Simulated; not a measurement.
# Se2W, PBE: a self-consistent calculation at fixed positions

Program: an electronic-structure code (development build), plane waves with its own PAW datasets. The cell is a known structure type with other elements put in, at an estimated volume. It was generated, and needn't be a real material.

## Input

Lengths are in Å, energies in eV and positions fractional. Keys for the starting density, mixing and convergence are left out.

```yaml
crystal:
  lattice:
    - [3.34335, 0.0, 0.0]
    - [-1.671675, 2.895431, 0.0]
    - [-1.671675, 0.965144, 6.564829]
  atoms:
    - { symbol: Se, position: [0.7497, 0.2503, 0.249] }
    - { symbol: W, position: [0.3333, 0.6667, 0.0] }
    - { symbol: Se, position: [0.5833, 0.4167, 0.75] }
kpoints:
  mp_grid: { grid: [6, 6, 3], shift: [0.0, 0.0, 0.5] }
magnetization:
  spin_polarized: false
scf:
  occupations: { method: cold, width: 0.2744 }
  lower_state_search: "off"
hamiltonian:
  pseudopotentials: { kind: paw }
  xc: pbe
basis:
  ecutwfc: 420
```

## Result

- Free energy: -21324.6109 eV per cell, -7108.2036 eV per atom (its zero depends on the PAW datasets)
- Energy extrapolated to zero smearing: -21324.6109 eV per cell
- Valence electrons: 46
- k-points at the start of the run: 34
- Spin: not polarised

Electrons near each atom are the smooth valence density's integral over a sphere (radii in Å: Se 1.40, W 1.40). The spheres may overlap, only waves up to 11 Å⁻¹ are summed, and the values aren't ionic charges.

| Atom | Electrons |
|---|---|
| Se 1 | 15.23 |
| W 2 | 12.58 |
| Se 3 | 15.22 |

Long-wave Fourier components of the smooth valence density, as its integral over the cell times exp(-iG·r), in electrons:

| h k l | d, Å | Re | Im |
|---|---|---|---|
| 0 0 1 | 6.565 | 12.1 | 0.00 |
| 0 0 2 | 3.282 | -14.9 | -0.14 |
| 1 0 0 | 2.865 | -12.6 | 9.83 |
| 0 1 0 | 2.865 | -12.6 | -9.83 |
| 1 -1 -1 | 2.865 | -12.6 | -9.84 |
| 0 1 1 | 2.778 | -8.48 | -3.21 |
| 1 0 -1 | 2.778 | -8.48 | 3.21 |
| 1 -1 0 | 2.778 | -8.48 | -3.21 |
| 1 0 1 | 2.496 | 1.94 | -13.1 |
| 0 1 -1 | 2.496 | 1.94 | 13.1 |
| 1 -1 -2 | 2.496 | 1.93 | 13.1 |
| 1 0 -2 | 2.333 | 5.16 | -17.9 |
| 0 1 2 | 2.333 | 5.16 | 17.9 |
| 1 -1 1 | 2.333 | 5.16 | 17.9 |

This state isn't known to be the ground state.
